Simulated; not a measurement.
# C4NOSH9, PBE: a self-consistent calculation at fixed positions

Program: an electronic-structure code (development build), plane waves with its own PAW datasets. The system is an isolated atom, molecule or cluster in a periodic box.

## Input

Lengths are in Å, energies in eV and positions fractional. Keys for the starting density, mixing and convergence are left out.

```yaml
crystal:
  lattice:
    - [14.779495, 0.0, 0.0]
    - [0.0, 16.639847, 0.0]
    - [0.0, 0.0, 14.920361]
  atoms:
    - { symbol: C, position: [0.549106005, 0.491308102, 0.560887331] }
    - { symbol: "N", position: [0.448786926, 0.487559804, 0.576619863] }
    - { symbol: O, position: [0.411391695, 0.436185299, 0.519177355] }
    - { symbol: C, position: [0.472071129, 0.41014605, 0.449674838] }
    - { symbol: S, position: [0.404432718, 0.582370042, 0.558993938] }
    - { symbol: C, position: [0.563664926, 0.445267791, 0.47366708] }
    - { symbol: C, position: [0.429372437, 0.590368651, 0.440768146] }
    - { symbol: H, position: [0.584200833, 0.462254271, 0.612476451] }
    - { symbol: H, position: [0.571132082, 0.551857431, 0.548440033] }
    - { symbol: H, position: [0.473057061, 0.34747863, 0.449055677] }
    - { symbol: H, position: [0.450057459, 0.43705793, 0.387523549] }
    - { symbol: H, position: [0.608782892, 0.394920977, 0.489106595] }
    - { symbol: H, position: [0.588209557, 0.481548124, 0.421909203] }
    - { symbol: H, position: [0.411456429, 0.65252137, 0.418354041] }
    - { symbol: H, position: [0.500586106, 0.58184888, 0.429771889] }
    - { symbol: H, position: [0.391217108, 0.549718481, 0.402919586] }
kpoints:
  mp_grid: { grid: [1, 1, 1], shift: [0.0, 0.0, 0.0] }
magnetization:
  spin_polarized: false
scf:
  occupations: { method: fermi_dirac }
  lower_state_search: "off"
hamiltonian:
  pseudopotentials: { kind: paw }
  xc: pbe
basis:
  ecutwfc: 420
```

## Result

- Free energy: -2997.8860 eV per cell, -187.3679 eV per atom (its zero depends on the PAW datasets)
- Energy extrapolated to zero smearing: -2997.8860 eV per cell
- Valence electrons: 42
- k-points at the start of the run: 1
- Spin: not polarised

Electrons near each atom are the smooth valence density's integral over a sphere (radii in Å: C 1.06, N 1.02, O 0.95, S 1.32, H 0.66). The spheres may overlap, only waves up to 11 Å⁻¹ are summed, and the values aren't ionic charges.

| Atom | Electrons |
|---|---|
| C 1 | 4.75 |
| N 2 | 5.59 |
| O 3 | 6.05 |
| C 4 | 4.84 |
| S 5 | 5.82 |
| C 6 | 4.75 |
| C 7 | 4.57 |
| H 8 | 0.94 |
| H 9 | 0.90 |
| H 10 | 0.95 |
| H 11 | 0.91 |
| H 12 | 0.88 |
| H 13 | 0.94 |
| H 14 | 0.83 |
| H 15 | 0.90 |
| H 16 | 0.93 |

Long-wave Fourier components of the smooth valence density, as its integral over the cell times exp(-iG·r), in electrons:

| h k l | d, Å | Re | Im |
|---|---|---|---|
| 0 1 0 | 16.640 | -37.2 | -1.54 |
| 0 0 1 | 14.920 | -38.2 | 1.45 |
| 1 0 0 | 14.780 | -36.9 | -7.34 |
| 0 1 1 | 11.109 | 33.4 | -0.20 |
| 0 1 -1 | 11.109 | 34.2 | 3.64 |
| 1 1 0 | 11.050 | 34.8 | 7.82 |
| 1 -1 0 | 11.050 | 30.6 | 4.34 |
| 1 0 1 | 10.500 | 33.9 | 5.52 |
| 1 0 -1 | 10.500 | 33.2 | 7.75 |
| 1 1 1 | 8.880 | -31.6 | -5.89 |
| 1 1 -1 | 8.880 | -31.5 | -8.81 |
| 1 -1 1 | 8.880 | -28.7 | -1.95 |
| 1 -1 -1 | 8.880 | -27.2 | -5.36 |
| 0 2 0 | 8.320 | 25.2 | 3.28 |

This state isn't known to be the ground state.
